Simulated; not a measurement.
# Al8Li18, a composed functional: a self-consistent calculation at fixed positions

Program: an electronic-structure code (development build), plane waves with its own PAW datasets. The cell is strained, with displaced atoms. It was generated, and needn't be a real material.

## Input

Lengths are in Å, energies in eV and positions fractional. Keys for the starting density, mixing and convergence are left out.

```yaml
crystal:
  lattice:
    - [0.004403, 8.788744, -0.013398]
    - [9.20276, -2.192563, 0.004337]
    - [1.382699, 0.008481, -5.096041]
  atoms:
    - { symbol: Al, position: [0.415135, 0.707061, 0.209483] }
    - { symbol: Al, position: [0.932915, 0.706117, 0.227281] }
    - { symbol: Al, position: [0.063721, 0.286702, 0.79833] }
    - { symbol: Al, position: [0.596817, 0.299936, 0.859345] }
    - { symbol: Al, position: [0.199021, 0.76787, 0.947841] }
    - { symbol: Al, position: [0.72865, 0.79099, 0.985831] }
    - { symbol: Al, position: [0.292629, 0.226487, 0.072277] }
    - { symbol: Al, position: [0.822787, 0.232082, 0.100847] }
    - { symbol: Li, position: [0.982456, 0.991894, 0.988491] }
    - { symbol: Li, position: [0.496962, 0.972637, 0.975407] }
    - { symbol: Li, position: [0.455714, 0.843985, 0.616268] }
    - { symbol: Li, position: [0.925262, 0.835505, 0.659792] }
    - { symbol: Li, position: [0.042879, 0.153369, 0.350835] }
    - { symbol: Li, position: [0.535672, 0.17167, 0.354626] }
    - { symbol: Li, position: [0.072858, 0.464981, 0.103605] }
    - { symbol: Li, position: [0.615291, 0.477782, 0.195564] }
    - { symbol: Li, position: [0.388219, 0.523625, 0.86065] }
    - { symbol: Li, position: [0.901204, 0.547846, 0.855723] }
    - { symbol: Li, position: [0.168656, 0.632764, 0.522832] }
    - { symbol: Li, position: [0.658318, 0.619673, 0.515409] }
    - { symbol: Li, position: [0.363915, 0.384524, 0.502032] }
    - { symbol: Li, position: [0.847794, 0.363571, 0.494776] }
    - { symbol: Li, position: [0.271166, 0.905537, 0.290436] }
    - { symbol: Li, position: [0.728288, 0.92092, 0.284191] }
    - { symbol: Li, position: [0.287403, 0.06065, 0.709658] }
    - { symbol: Li, position: [0.788284, 0.068924, 0.663771] }
kpoints:
  mp_grid: { grid: [2, 2, 4], shift: [0.5, 0.5, 0.0] }
magnetization:
  spin_polarized: false
scf:
  occupations: { method: fermi_dirac }
  lower_state_search: "off"
hamiltonian:
  pseudopotentials: { kind: paw }
  xc: { exchange: { pbe: 0.16, slater: 0.84 }, correlation: lda }
basis:
  ecutwfc: 420
```

## Result

- Free energy: -7799.0341 eV per cell, -299.9629 eV per atom (its zero depends on the PAW datasets)
- Energy extrapolated to zero smearing: -7798.9485 eV per cell
- Valence electrons: 78
- k-points at the start of the run: 8
- Spin: not polarised

Electrons near each atom are the smooth valence density's integral over a sphere (radii in Å: Al 1.40, Li 1.40). The spheres may overlap, only waves up to 11 Å⁻¹ are summed, and the values aren't ionic charges.

| Atom | Electrons |
|---|---|
| Al 1 | 2.13 |
| Al 2 | 2.15 |
| Al 3 | 2.10 |
| Al 4 | 2.03 |
| Al 5 | 2.15 |
| Al 6 | 2.23 |
| Al 7 | 2.03 |
| Al 8 | 2.17 |
| Li 9 | 2.89 |
| Li 10 | 2.85 |
| Li 11 | 2.75 |
| Li 12 | 2.84 |
| Li 13 | 2.85 |
| Li 14 | 2.78 |
| Li 15 | 2.80 |
| Li 16 | 2.71 |
| Li 17 | 2.67 |
| Li 18 | 2.74 |
| Li 19 | 2.78 |
| Li 20 | 2.74 |
| Li 21 | 2.67 |
| Li 22 | 2.78 |
| Li 23 | 2.85 |
| Li 24 | 2.90 |
| Li 25 | 2.70 |
| Li 26 | 2.77 |

Long-wave Fourier components of the smooth valence density, as its integral over the cell times exp(-iG·r), in electrons:

| h k l | d, Å | Re | Im |
|---|---|---|---|
| 0 1 0 | 8.883 | 1.47 | 1.47 |
| 1 0 0 | 8.532 | 0.49 | 1.27 |
| 1 -1 0 | 7.057 | -0.98 | 0.87 |
| 1 1 0 | 5.526 | 0.09 | -0.54 |
| 0 0 1 | 5.096 | 0.87 | -0.98 |
| 0 1 1 | 5.024 | -0.01 | 0.34 |
| 1 0 1 | 4.508 | 3.04 | 0.68 |
| 1 -1 -1 | 4.470 | -0.02 | -0.47 |
| 0 2 0 | 4.441 | 3.11 | 1.75 |
| 1 -2 0 | 4.395 | -0.37 | 2.27 |
| 2 0 0 | 4.266 | 1.35 | 4.88 |
| 2 -1 0 | 4.266 | -0.39 | 4.42 |
| 1 0 -1 | 4.254 | 0.94 | -1.90 |
| 1 1 1 | 4.201 | -3.25 | -0.21 |

This state isn't known to be the ground state.
